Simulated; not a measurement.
# Bi2LiO4Ce, r2SCAN: a self-consistent calculation at fixed positions

Program: an electronic-structure code (development build), plane waves with its own PAW datasets. The cell is a known structure type with other elements put in, at an estimated volume. It was generated, and needn't be a real material.

## Input

Lengths are in Å, energies in eV and positions fractional. Keys for the starting density, mixing and convergence are left out.

```yaml
crystal:
  lattice:
    - [3.62182515, 0.0, 0.0]
    - [0.0, 3.62182515, 0.0]
    - [0.0, 0.0, 8.92899116]
  atoms:
    - { symbol: Bi, position: [0.5, 0.5, 0.7428] }
    - { symbol: Bi, position: [0.5, 0.5, 0.2572] }
    - { symbol: Li, position: [0.0, 0.0, 0.5] }
    - { symbol: O, position: [0.5, 0.0, 0.86] }
    - { symbol: O, position: [0.0, 0.5, 0.86] }
    - { symbol: O, position: [0.5, 0.0, 0.14] }
    - { symbol: O, position: [0.0, 0.5, 0.14] }
    - { symbol: Ce, position: [0.0, 0.0, 0.0], spin: 0.29 }
kpoints:
  mp_grid: { grid: [5, 5, 2], shift: [0.0, 0.0, 0.5] }
magnetization:
  spin_polarized: true
scf:
  occupations: { method: fermi_dirac }
  lower_state_search: "off"
hamiltonian:
  pseudopotentials: { kind: paw }
  xc: r2scan
basis:
  ecutwfc: 500
```

## Result

- Free energy: -33890.0344 eV per cell, -4236.2543 eV per atom (its zero depends on the PAW datasets)
- Valence electrons: 69
- Spin: collinear
- Total spin moment of the cell: about 0.2 μB

Electrons near each atom are the smooth valence density's integral over a sphere (radii in Å: Bi 1.40, Li 1.40, O 0.95, Ce 1.40). The spheres may overlap, only waves up to 11 Å⁻¹ are summed, and the values aren't ionic charges. The spin moments are the program's own, from other spheres that don't overlap.

| Atom | Electrons | Spin moment, μB |
|---|---|---|
| Bi 1 | 13.14 | 0.00 |
| Bi 2 | 13.14 | 0.00 |
| Li 3 | 2.51 | 0.01 |
| O 4 | 5.95 | 0.00 |
| O 5 | 5.95 | 0.00 |
| O 6 | 5.95 | 0.00 |
| O 7 | 5.95 | 0.00 |
| Ce 8 | 10.00 | 0.16 |

Long-wave Fourier components of the smooth valence density, as its integral over the cell times exp(-iG·r), in electrons:

| h k l | d, Å | Re | Im |
|---|---|---|---|
| 0 0 1 | 8.929 | 21.4 | 0.00 |
| 0 0 2 | 4.465 | -15.5 | 0.00 |
| 0 1 0 | 3.622 | -10.5 | 0.00 |
| 1 0 0 | 3.622 | -10.5 | 0.00 |
| 0 1 1 | 3.356 | 4.53 | 0.00 |
| 0 1 -1 | 3.356 | 4.53 | 0.00 |
| 1 0 1 | 3.356 | 4.53 | 0.00 |
| 1 0 -1 | 3.356 | 4.53 | 0.00 |
| 0 0 3 | 2.976 | -10.8 | 0.00 |
| 0 1 2 | 2.813 | 20.5 | 0.00 |
| 0 1 -2 | 2.813 | 20.5 | 0.00 |
| 1 0 2 | 2.813 | 20.5 | 0.00 |
| 1 0 -2 | 2.813 | 20.5 | 0.00 |
| 1 1 0 | 2.561 | 1.81 | 0.00 |

This state isn't known to be the ground state. An open f shell has many self-consistent states, and a run often ends in a higher one.
